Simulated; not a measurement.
# Ca2Mo2O8, PBE: a self-consistent calculation at fixed positions

Program: an electronic-structure code (development build), plane waves with its own PAW datasets. The cell is strained, with displaced atoms. It was generated, and needn't be a real material.

## Input

Lengths are in Å, energies in eV and positions fractional. Keys for the starting density, mixing and convergence are left out.

```yaml
crystal:
  lattice:
    - [0.040812, 5.509893, 0.01287]
    - [5.235391, 0.040812, -0.06746]
    - [2.711898, 2.761273, -5.932603]
  atoms:
    - { symbol: Ca, position: [0.876347, 0.626524, 0.751432] }
    - { symbol: Ca, position: [0.122379, 0.375499, 0.249507] }
    - { symbol: Mo, position: [0.372405, 0.129438, 0.749805] }
    - { symbol: Mo, position: [0.622423, 0.873725, 0.249804] }
    - { symbol: O, position: [0.701128, 0.362661, 0.58037] }
    - { symbol: O, position: [0.866476, 0.718427, 0.079806] }
    - { symbol: O, position: [0.215818, 0.057682, 0.583211] }
    - { symbol: O, position: [0.559212, 0.196022, 0.077273] }
    - { symbol: O, position: [0.299426, 0.639626, 0.42253] }
    - { symbol: O, position: [0.140625, 0.277474, 0.924494] }
    - { symbol: O, position: [0.776535, 0.93354, 0.426416] }
    - { symbol: O, position: [0.432567, 0.798159, 0.917567] }
kpoints:
  mp_grid: { grid: [4, 4, 3], shift: [0.0, 0.0, 0.5] }
magnetization:
  spin_polarized: false
scf:
  occupations: { method: fermi_dirac }
  lower_state_search: "off"
hamiltonian:
  pseudopotentials: { kind: paw }
  xc: pbe
basis:
  ecutwfc: 420
```

## Result

- Free energy: -18095.6037 eV per cell, -1507.9670 eV per atom (its zero depends on the PAW datasets)
- Energy extrapolated to zero smearing: -18095.6037 eV per cell
- Valence electrons: 96
- k-points at the start of the run: 26
- Spin: not polarised

Electrons near each atom are the smooth valence density's integral over a sphere (radii in Å: Ca 1.40, Mo 1.40, O 0.95). The spheres may overlap, only waves up to 11 Å⁻¹ are summed, and the values aren't ionic charges.

| Atom | Electrons |
|---|---|
| Ca 1 | 8.36 |
| Ca 2 | 8.36 |
| Mo 3 | 13.83 |
| Mo 4 | 13.77 |
| O 5 | 5.67 |
| O 6 | 5.68 |
| O 7 | 5.67 |
| O 8 | 5.73 |
| O 9 | 5.68 |
| O 10 | 5.71 |
| O 11 | 5.65 |
| O 12 | 5.72 |

Long-wave Fourier components of the smooth valence density, as its integral over the cell times exp(-iG·r), in electrons:

| h k l | d, Å | Re | Im |
|---|---|---|---|
| 0 0 1 | 5.904 | 0.05 | 0.43 |
| 1 0 0 | 5.002 | -8.37 | -0.55 |
| 1 0 1 | 4.983 | 9.15 | -0.43 |
| 0 1 1 | 4.830 | 8.89 | -0.23 |
| 0 1 0 | 4.740 | 8.42 | 0.30 |
| 1 1 1 | 3.824 | -0.39 | 0.73 |
| 1 -1 0 | 3.766 | 0.04 | -0.33 |
| 1 1 2 | 3.232 | 28.4 | 0.72 |
| 1 0 -1 | 3.210 | -9.39 | -0.49 |
| 1 -1 -1 | 3.207 | -28.7 | -0.93 |
| 1 0 2 | 3.195 | 9.64 | -0.20 |
| 1 1 0 | 3.188 | -28.1 | -0.16 |
| 0 1 2 | 3.185 | -9.49 | -0.23 |
| 1 -1 1 | 3.144 | 27.5 | 0.22 |

This state isn't known to be the ground state.
